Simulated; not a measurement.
# LuN, PBE: a self-consistent calculation at fixed positions

Program: an electronic-structure code (development build), plane waves with its own PAW datasets. The cell is strained, with displaced atoms. It was generated, and needn't be a real material.

## Input

Lengths are in Å, energies in eV and positions fractional. Keys for the starting density, mixing and convergence are left out.

```yaml
crystal:
  lattice:
    - [-0.009929, 2.374393, 2.365991]
    - [2.404259, -0.043304, 2.399366]
    - [2.392419, 2.395929, -0.031464]
  atoms:
    - { symbol: Lu, position: [0.998469, 0.000638, 0.005939] }
    - { symbol: "N", position: [0.501015, 0.500825, 0.51461] }
kpoints:
  mp_grid: { grid: [6, 6, 6], shift: [0.0, 0.0, 0.0] }
magnetization:
  spin_polarized: false
scf:
  occupations: { method: fermi_dirac }
  lower_state_search: "off"
hamiltonian:
  pseudopotentials: { kind: paw }
  xc: pbe
basis:
  ecutwfc: 420
```

## Result

- Free energy: -15119.9219 eV per cell, -7559.9609 eV per atom (its zero depends on the PAW datasets)
- Energy extrapolated to zero smearing: -15119.9197 eV per cell
- Valence electrons: 30
- k-points at the start of the run: 112
- Spin: not polarised

Electrons near each atom are the smooth valence density's integral over a sphere (radii in Å: Lu 1.40, N 1.02). The spheres may overlap, only waves up to 11 Å⁻¹ are summed, and the values aren't ionic charges.

| Atom | Electrons |
|---|---|
| Lu 1 | 23.06 |
| N 2 | 4.85 |

Long-wave Fourier components of the smooth valence density, as its integral over the cell times exp(-iG·r), in electrons:

| h k l | d, Å | Re | Im |
|---|---|---|---|
| 0 1 0 | 2.808 | 13.2 | -0.05 |
| 0 0 1 | 2.790 | 13.2 | -0.31 |
| 1 0 0 | 2.757 | 13.1 | 0.18 |
| 1 1 1 | 2.742 | 13.1 | -0.18 |
| 1 0 1 | 2.406 | 17.6 | -0.69 |
| 0 1 1 | 2.403 | 17.6 | -0.89 |
| 1 1 0 | 2.398 | 17.6 | 0.05 |
| 0 1 -1 | 1.722 | 12.0 | 0.48 |
| 1 -1 0 | 1.708 | 11.8 | 0.14 |
| 1 2 1 | 1.698 | 11.7 | -0.52 |
| 1 0 -1 | 1.697 | 11.7 | 0.60 |
| 1 1 2 | 1.693 | 11.6 | -0.98 |
| 2 1 1 | 1.676 | 11.5 | -0.37 |
| 1 -1 1 | 1.465 | 7.33 | -0.11 |

This state isn't known to be the ground state.
